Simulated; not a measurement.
# CaI2, HSE06 with spin-orbit coupling: a self-consistent calculation at fixed positions

Program: an electronic-structure code (development build), plane waves with its own PAW datasets. The cell is strained, with displaced atoms. It was generated, and needn't be a real material.

## Input

Lengths are in Å, energies in eV and positions fractional. Keys for the starting density, mixing and convergence are left out.

```yaml
crystal:
  lattice:
    - [2.237132, 3.856202, 0.016352]
    - [-2.275329, 3.878255, 0.020089]
    - [-0.005805, 0.032686, 7.042733]
  atoms:
    - { symbol: Ca, position: [0.960979, 0.06956, 0.004117] }
    - { symbol: I, position: [0.304226, 0.332306, 0.253891] }
    - { symbol: I, position: [0.719474, 0.626369, 0.762826] }
kpoints:
  mp_grid: { grid: [3, 3, 2], shift: [0, 0, 0] }
magnetization:
  noncollinear: true
  spin_orbit: true
scf:
  occupations: { method: fermi_dirac }
hamiltonian:
  pseudopotentials: { kind: paw_fr }
  xc: hse06
basis:
  ecutwfc: 420
```

## Result

The hybrid ran on the mesh above. Its free energy and density were then corrected to a 5×5×3 mesh, by adding the change that a PBE run showed between the two meshes.

- Free energy: -16853.3587 eV per cell, -5617.7862 eV per atom (its zero depends on the PAW datasets)
- Valence electrons: 44
- k-points at the start of the run: 10
- Spin: spinor wavefunctions, with every site's spin moment under 0.01 μB

Electrons near each atom are the smooth valence density's integral over a sphere (radii in Å: Ca 1.40, I 1.40). The spheres may overlap, only waves up to 11 Å⁻¹ are summed, and the values aren't ionic charges.

| Atom | Electrons |
|---|---|
| Ca 1 | 8.42 |
| I 2 | 15.17 |
| I 3 | 15.20 |

Long-wave Fourier components of the smooth valence density, as its integral over the cell times exp(-iG·r), in electrons:

| h k l | d, Å | Re | Im |
|---|---|---|---|
| 0 0 1 | 7.043 | 9.41 | -0.28 |
| 0 1 0 | 3.914 | -8.70 | -4.79 |
| 1 0 0 | 3.881 | 0.03 | 2.11 |
| 1 1 0 | 3.867 | -8.43 | -2.12 |
| 0 0 2 | 3.521 | -16.5 | 2.08 |
| 0 1 1 | 3.430 | -12.9 | -4.24 |
| 0 1 -1 | 3.412 | 22.8 | 0.72 |
| 1 0 1 | 3.404 | -15.7 | 4.13 |
| 1 1 1 | 3.403 | 23.3 | -1.28 |
| 1 0 -1 | 3.394 | 27.3 | 1.17 |
| 1 1 -1 | 3.376 | -12.0 | -2.99 |
| 0 1 2 | 2.626 | 14.2 | -2.13 |
| 1 1 2 | 2.616 | 16.5 | -1.75 |
| 1 0 2 | 2.612 | 8.36 | 0.33 |

This state isn't known to be the ground state.
